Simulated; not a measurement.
# GeBaGaH, PBE: a self-consistent calculation at fixed positions

Program: an electronic-structure code (development build), plane waves with its own PAW datasets. The cell is strained, with displaced atoms. It was generated, and needn't be a real material.

## Input

Lengths are in Å, energies in eV and positions fractional. Keys for the starting density, mixing and convergence are left out.

```yaml
crystal:
  lattice:
    - [2.284793, 3.710831, 0.082859]
    - [-2.349134, 3.747978, 0.101411]
    - [-0.022212, 0.127377, 5.288366]
  atoms:
    - { symbol: Ge, position: [0.324875, 0.340464, 0.429863] }
    - { symbol: Ba, position: [0.000131, 0.01495, 0.991789] }
    - { symbol: Ga, position: [0.664733, 0.669595, 0.560596] }
    - { symbol: H, position: [0.659187, 0.658144, 0.864775] }
kpoints:
  mp_grid: { grid: [5, 5, 4], shift: [0.0, 0.5, 0.0] }
magnetization:
  spin_polarized: false
scf:
  occupations: { method: fermi_dirac }
  lower_state_search: "off"
hamiltonian:
  pseudopotentials: { kind: paw }
  xc: pbe
basis:
  ecutwfc: 420
```

## Result

- Free energy: -14045.2993 eV per cell, -3511.3248 eV per atom (its zero depends on the PAW datasets)
- Energy extrapolated to zero smearing: -14045.2985 eV per cell
- Valence electrons: 38
- k-points at the start of the run: 51
- Spin: not polarised

Electrons near each atom are the smooth valence density's integral over a sphere (radii in Å: Ge 1.40, Ba 1.40, Ga 1.40, H 0.66). The spheres may overlap, only waves up to 11 Å⁻¹ are summed, and the values aren't ionic charges.

| Atom | Electrons |
|---|---|
| Ge 1 | 12.86 |
| Ba 2 | 7.33 |
| Ga 3 | 12.13 |
| H 4 | 0.70 |

Long-wave Fourier components of the smooth valence density, as its integral over the cell times exp(-iG·r), in electrons:

| h k l | d, Å | Re | Im |
|---|---|---|---|
| 0 0 1 | 5.284 | -14.3 | 0.00 |
| 0 1 0 | 3.964 | -6.41 | -0.17 |
| 1 0 0 | 3.906 | -5.73 | -0.38 |
| 1 1 0 | 3.726 | -6.21 | -0.51 |
| 0 1 1 | 3.221 | 5.51 | 0.61 |
| 1 0 1 | 3.170 | 4.71 | 1.07 |
| 0 1 -1 | 3.123 | 19.4 | -0.44 |
| 1 1 1 | 3.117 | 19.5 | -0.69 |
| 1 0 -1 | 3.113 | 19.0 | 0.91 |
| 1 1 -1 | 2.977 | 4.82 | -1.35 |
| 0 0 2 | 2.642 | 14.2 | 1.96 |
| 1 -1 0 | 2.317 | 18.2 | 1.19 |
| 0 1 2 | 2.232 | 5.51 | -0.53 |
| 1 0 2 | 2.208 | 5.91 | -0.05 |

This state isn't known to be the ground state.
